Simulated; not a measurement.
# Br4Rb2I2Pd, ωPBEh: a self-consistent calculation at fixed positions

Program: an electronic-structure code (development build), plane waves with its own PAW datasets. The cell matches entry 1535202 of the Crystallography Open Database, at 0.997 times its volume per atom.

## Input

Lengths are in Å, energies in eV and positions fractional. Keys for the starting density, mixing and convergence are left out.

```yaml
crystal:
  lattice:
    - [-4.20037, 4.20037, 4.506537]
    - [4.20037, -4.20037, 4.506537]
    - [4.20037, 4.20037, -4.506537]
  atoms:
    - { symbol: Br, position: [0.2043, 0.2043, 0.4086] }
    - { symbol: Br, position: [0.2043, 0.7957, 0.0] }
    - { symbol: Br, position: [0.7957, 0.7957, 0.5914] }
    - { symbol: Br, position: [0.7957, 0.2043, 0.0] }
    - { symbol: Rb, position: [0.25, 0.75, 0.5] }
    - { symbol: Rb, position: [0.75, 0.25, 0.5] }
    - { symbol: I, position: [0.3473, 0.3473, 0.0] }
    - { symbol: I, position: [0.6527, 0.6527, 0.0] }
    - { symbol: Pd, position: [0.0, 0.0, 0.0] }
kpoints:
  mp_grid: { grid: [2, 2, 2], shift: [0, 0, 0] }
magnetization:
  spin_polarized: false
scf:
  occupations: { method: fermi_dirac, width: 0.0284 }
hamiltonian:
  pseudopotentials: { kind: paw }
  xc: wpbeh
basis:
  ecutwfc: 420
```

## Result

The hybrid ran on the mesh above. Its free energy and density were then corrected to a 3×3×3 mesh, by adding the change that a PBE run showed between the two meshes.

- Free energy: -39685.8992 eV per cell, -4409.5444 eV per atom (its zero depends on the PAW datasets)
- Valence electrons: 98
- k-points at the start of the run: 4
- Spin: not polarised

Electrons near each atom are the smooth valence density's integral over a sphere (radii in Å: Br 1.40, Rb 1.40, I 1.40, Pd 1.40). The spheres may overlap, only waves up to 11 Å⁻¹ are summed, and the values aren't ionic charges.

| Atom | Electrons |
|---|---|
| Br 1 | 6.12 |
| Br 2 | 6.12 |
| Br 3 | 6.12 |
| Br 4 | 6.12 |
| Rb 5 | 7.43 |
| Rb 6 | 7.43 |
| I 7 | 15.01 |
| I 8 | 15.01 |
| Pd 9 | 17.39 |

Long-wave Fourier components of the smooth valence density, as its integral over the cell times exp(-iG·r), in electrons:

| h k l | d, Å | Re | Im |
|---|---|---|---|
| 0 1 0 | 6.145 | 5.58 | 0.00 |
| 0 1 -1 | 6.145 | 5.58 | 0.00 |
| 1 0 0 | 6.145 | 5.58 | 0.00 |
| 1 0 -1 | 6.145 | 5.58 | 0.00 |
| 0 0 1 | 5.940 | 32.8 | 0.00 |
| 1 -1 0 | 5.940 | 32.8 | 0.00 |
| 1 1 -1 | 4.506 | 12.4 | 0.00 |
| 1 -1 1 | 4.200 | 35.7 | 0.00 |
| 1 -1 -1 | 4.200 | 35.7 | 0.00 |
| 0 2 -1 | 3.590 | 16.4 | 0.00 |
| 1 1 0 | 3.590 | 16.4 | 0.00 |
| 1 1 -2 | 3.590 | 16.4 | 0.00 |
| 2 0 -1 | 3.590 | 16.4 | 0.00 |
| 0 1 1 | 3.468 | -3.63 | 0.00 |

This state isn't known to be the ground state.
